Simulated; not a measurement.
# Pd4O8Ag8, LDA: a self-consistent calculation at fixed positions

Program: an electronic-structure code (development build), plane waves with its own PAW datasets. The cell is a slab in vacuum. It was generated, and needn't be a real material.

## Input

Lengths are in Å, energies in eV and positions fractional. Keys for the starting density, mixing and convergence are left out.

```yaml
crystal:
  lattice:
    - [3.093755, 0.0, 0.0]
    - [0.10066, 4.538138, 0.0]
    - [0.0, 0.0, 34.34871294]
  atoms:
    - { symbol: Pd, position: [0.162245, 0.189548, 0.28256623] }
    - { symbol: Pd, position: [0.677266, 0.698071, 0.432089] }
    - { symbol: Pd, position: [0.294023, 0.12245, 0.56690281] }
    - { symbol: Pd, position: [0.666017, 0.566735, 0.71537691] }
    - { symbol: O, position: [0.795369, 0.185511, 0.33025217] }
    - { symbol: O, position: [0.24613, 0.665851, 0.46859281] }
    - { symbol: O, position: [0.618462, 0.107469, 0.61118793] }
    - { symbol: O, position: [0.144493, 0.580025, 0.75026265] }
    - { symbol: O, position: [0.68957, 0.28366, 0.24926085] }
    - { symbol: O, position: [0.160966, 0.711077, 0.39607365] }
    - { symbol: O, position: [0.663464, 0.141557, 0.53344933] }
    - { symbol: O, position: [0.144712, 0.605188, 0.68347437] }
    - { symbol: Ag, position: [0.760554, 0.668329, 0.33217657] }
    - { symbol: Ag, position: [0.15166, 0.17246, 0.47244713] }
    - { symbol: Ag, position: [0.562107, 0.630701, 0.60959837] }
    - { symbol: Ag, position: [0.112243, 0.042757, 0.75417308] }
    - { symbol: Ag, position: [0.703859, 0.669952, 0.24582692] }
    - { symbol: Ag, position: [0.196583, 0.179347, 0.38941736] }
    - { symbol: Ag, position: [0.616356, 0.667074, 0.53665789] }
    - { symbol: Ag, position: [0.194774, 0.104047, 0.67179918] }
kpoints:
  mp_grid: { grid: [6, 4, 1], shift: [0.5, 0.5, 0.0] }
magnetization:
  spin_polarized: false
scf:
  occupations: { method: fermi_dirac }
hamiltonian:
  pseudopotentials: { kind: paw }
  xc: lda
basis:
  ecutwfc: 420
efield:
  axis: 3
  dipole_correction: true
```

## Result

- Free energy: -91461.2623 eV per cell, -4573.0631 eV per atom (its zero depends on the PAW datasets)
- Energy extrapolated to zero smearing: -91461.2033 eV per cell
- Valence electrons: 272
- k-points at the start of the run: 12
- Spin: not polarised

Electrons near each atom are the smooth valence density's integral over a sphere (radii in Å: Pd 1.40, O 0.95, Ag 1.40). The spheres may overlap, only waves up to 11 Å⁻¹ are summed, and the values aren't ionic charges.

| Atom | Electrons |
|---|---|
| Pd 1 | 17.60 |
| Pd 2 | 17.92 |
| Pd 3 | 18.62 |
| Pd 4 | 18.13 |
| O 5 | 5.51 |
| O 6 | 5.63 |
| O 7 | 5.61 |
| O 8 | 5.64 |
| O 9 | 5.78 |
| O 10 | 5.62 |
| O 11 | 5.88 |
| O 12 | 5.68 |
| Ag 13 | 17.95 |
| Ag 14 | 17.97 |
| Ag 15 | 18.08 |
| Ag 16 | 17.98 |
| Ag 17 | 18.49 |
| Ag 18 | 18.00 |
| Ag 19 | 18.17 |
| Ag 20 | 17.96 |

Long-wave Fourier components of the smooth valence density, as its integral over the cell times exp(-iG·r), in electrons:

| h k l | d, Å | Re | Im |
|---|---|---|---|
| 0 0 1 | 34.349 | -150 | 1.56 |
| 0 0 2 | 17.174 | -30.4 | -1.35 |
| 0 0 3 | 11.450 | 38.7 | -0.03 |
| 0 0 4 | 8.587 | 35.8 | -0.56 |
| 0 0 5 | 6.870 | -15.5 | 4.50 |
| 0 0 6 | 5.725 | -45.5 | -7.59 |
| 0 0 7 | 4.907 | 29.6 | 4.25 |
| 0 1 0 | 4.538 | 1.40 | 4.85 |
| 0 1 1 | 4.499 | -4.92 | 7.01 |
| 0 1 -1 | 4.499 | -3.16 | -11.9 |
| 0 1 2 | 4.388 | 9.80 | 2.09 |
| 0 1 -2 | 4.388 | 5.91 | 0.32 |
| 0 0 8 | 4.294 | 8.70 | 3.88 |
| 0 1 3 | 4.219 | -2.30 | -8.54 |

This state isn't known to be the ground state.
